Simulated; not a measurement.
# Na2Al2H8, a composed functional: a self-consistent calculation at fixed positions

Program: an electronic-structure code (development build), plane waves with its own PAW datasets. The cell matches entry 1533929 of the Crystallography Open Database, at 0.981 times its volume per atom.

## Input

Lengths are in Å, energies in eV and positions fractional. Keys for the starting density, mixing and convergence are left out.

```yaml
crystal:
  lattice:
    - [-2.39933846, 2.39933846, 5.24575862]
    - [2.39933846, -2.39933846, 5.24575862]
    - [2.39933846, 2.39933846, -5.24575862]
  atoms:
    - { symbol: Na, position: [0.375, 0.125, 0.25] }
    - { symbol: Na, position: [0.625, 0.875, 0.75] }
    - { symbol: Al, position: [0.875, 0.625, 0.25] }
    - { symbol: Al, position: [0.125, 0.375, 0.75] }
    - { symbol: H, position: [0.6367, 0.3026, 0.8593] }
    - { symbol: H, position: [0.8026, 0.4433, 0.6659] }
    - { symbol: H, position: [0.9433, 0.7774, 0.6407] }
    - { symbol: H, position: [0.2774, 0.1367, 0.8341] }
    - { symbol: H, position: [0.3633, 0.6974, 0.1407] }
    - { symbol: H, position: [0.1974, 0.5567, 0.3341] }
    - { symbol: H, position: [0.0567, 0.2226, 0.3593] }
    - { symbol: H, position: [0.7226, 0.8633, 0.1659] }
kpoints:
  mp_grid: { grid: [4, 4, 5], shift: [0.0, 0.0, 0.5] }
magnetization:
  spin_polarized: false
scf:
  occupations: { method: fermi_dirac, width: 0.0154 }
  lower_state_search: "off"
hamiltonian:
  pseudopotentials: { kind: paw }
  xc: { exchange: { rpbe: 0.67, b88: 0.33 }, correlation: pbe }
basis:
  ecutwfc: 420
```

## Result

- Free energy: -4187.3235 eV per cell, -348.9436 eV per atom (its zero depends on the PAW datasets)
- Energy extrapolated to zero smearing: -4187.3235 eV per cell
- Valence electrons: 32
- k-points at the start of the run: 42
- Spin: not polarised

Electrons near each atom are the smooth valence density's integral over a sphere (radii in Å: Na 1.40, Al 1.40, H 0.66). The spheres may overlap, only waves up to 11 Å⁻¹ are summed, and the values aren't ionic charges.

| Atom | Electrons |
|---|---|
| Na 1 | 8.31 |
| Na 2 | 8.31 |
| Al 3 | 2.52 |
| Al 4 | 2.52 |
| H 5 | 0.72 |
| H 6 | 0.72 |
| H 7 | 0.72 |
| H 8 | 0.72 |
| H 9 | 0.72 |
| H 10 | 0.72 |
| H 11 | 0.72 |
| H 12 | 0.72 |

Long-wave Fourier components of the smooth valence density, as its integral over the cell times exp(-iG·r), in electrons:

| h k l | d, Å | Re | Im |
|---|---|---|---|
| 0 1 0 | 4.364 | 7.96 | 0.00 |
| 0 1 -1 | 4.364 | 7.96 | 0.00 |
| 1 0 0 | 4.364 | -7.96 | 0.00 |
| 1 0 -1 | 4.364 | 7.96 | 0.00 |
| 0 2 -1 | 2.849 | 13.9 | 0.00 |
| 1 1 0 | 2.849 | -13.9 | 0.00 |
| 1 1 -2 | 2.849 | 13.9 | 0.00 |
| 2 0 -1 | 2.849 | -13.9 | 0.00 |
| 1 2 -2 | 2.826 | 7.66 | 0.00 |
| 1 2 -1 | 2.826 | -7.66 | 0.00 |
| 2 1 -2 | 2.826 | -7.66 | 0.00 |
| 2 1 -1 | 2.826 | -7.66 | 0.00 |
| 2 2 -2 | 2.623 | -10.2 | 0.00 |
| 1 -1 1 | 2.399 | -8.79 | 0.00 |

This state isn't known to be the ground state.
